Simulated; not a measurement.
# Eu4Co2P4, PBE +U: a self-consistent calculation at fixed positions

Program: an electronic-structure code (development build), plane waves with its own PAW datasets. The cell is a known structure type with other elements put in, at an estimated volume. It was generated, and needn't be a real material.

## Input

Lengths are in Å, energies in eV and positions fractional. Keys for the starting density, mixing and convergence are left out.

```yaml
crystal:
  lattice:
    - [4.124497, 0.0, 0.0]
    - [2.062248, -7.861097, 0.0]
    - [0.0, 0.0, -7.207824]
  atoms:
    - { symbol: Eu, position: [0.70535, 0.5893, 0.53265] }
    - { symbol: Eu, position: [0.29465, 0.4107, 0.03265] }
    - { symbol: Eu, position: [0.53542, 0.92916, 0.20223] }
    - { symbol: Eu, position: [0.46458, 0.07084, 0.70223] }
    - { symbol: Co, position: [0.90593, 0.18814, 0.35003] }
    - { symbol: Co, position: [0.09407, 0.81186, 0.85003] }
    - { symbol: P, position: [0.93936, 0.12128, 0.9999] }
    - { symbol: P, position: [0.06064, 0.87872, 0.4999] }
    - { symbol: P, position: [0.66727, 0.66546, 0.9285] }
    - { symbol: P, position: [0.33273, 0.33454, 0.4285] }
kpoints:
  mp_grid: { grid: [5, 3, 3], shift: [0.0, 0.5, 0.5] }
magnetization:
  spin_polarized: false
scf:
  occupations: { method: fermi_dirac }
hamiltonian:
  pseudopotentials: { kind: paw }
  xc: pbe
  hubbard:
    projectors: all-electron-ortho-atomic
    sites:
      - { species: Co, l: d, u_eff: 1.48 }
      - { species: Eu, l: f, u_eff: 3.49 }
basis:
  ecutwfc: 420
```

## Result

- Free energy: -48316.3796 eV per cell, -4831.6380 eV per atom (its zero depends on the PAW datasets)
- Energy extrapolated to zero smearing: -48316.1024 eV per cell
- Valence electrons: 122
- k-points at the start of the run: 16
- Spin: not polarised

Electrons near each atom are the smooth valence density's integral over a sphere (radii in Å: Eu 1.40, Co 1.39, P 1.39). The spheres may overlap, only waves up to 11 Å⁻¹ are summed, and the values aren't ionic charges.

| Atom | Electrons |
|---|---|
| Eu 1 | 14.63 |
| Eu 2 | 14.63 |
| Eu 3 | 14.69 |
| Eu 4 | 14.69 |
| Co 5 | 16.48 |
| Co 6 | 16.48 |
| P 7 | 4.52 |
| P 8 | 4.52 |
| P 9 | 4.54 |
| P 10 | 4.54 |

Eigenvalues of the Hubbard occupation matrices (for one spin):

- Eu 1 4f: 0.01 0.01 0.02 0.18 1.00 1.00 1.00
- Eu 2 4f: 0.01 0.01 0.02 0.18 1.00 1.00 1.00
- Eu 3 4f: 0.03 0.03 0.03 0.08 0.99 1.00 1.00
- Eu 4 4f: 0.03 0.03 0.03 0.08 0.99 1.00 1.00
- Co 5 3d: 0.71 0.79 0.79 0.83 0.86
- Co 6 3d: 0.71 0.79 0.79 0.83 0.86

Long-wave Fourier components of the smooth valence density, as its integral over the cell times exp(-iG·r), in electrons:

| h k l | d, Å | Re | Im |
|---|---|---|---|
| 0 1 0 | 7.861 | 15.9 | 0.00 |
| 0 1 1 | 5.313 | -17.5 | 6.63 |
| 0 1 -1 | 5.313 | 17.5 | 6.63 |
| 1 1 0 | 3.990 | -3.43 | 0.00 |
| 1 0 0 | 3.990 | -3.43 | 0.00 |
| 0 2 0 | 3.930 | 2.24 | 0.00 |
| 0 0 2 | 3.604 | 1.93 | 8.72 |
| 1 1 1 | 3.490 | -10.7 | 22.2 |
| 1 1 -1 | 3.490 | 10.7 | 22.2 |
| 1 0 1 | 3.490 | 10.7 | -22.2 |
| 1 0 -1 | 3.490 | -10.7 | -22.2 |
| 0 2 1 | 3.451 | 6.44 | 26.4 |
| 0 2 -1 | 3.451 | -6.44 | 26.4 |
| 0 1 2 | 3.276 | -32.6 | 4.25 |

This state isn't known to be the ground state.
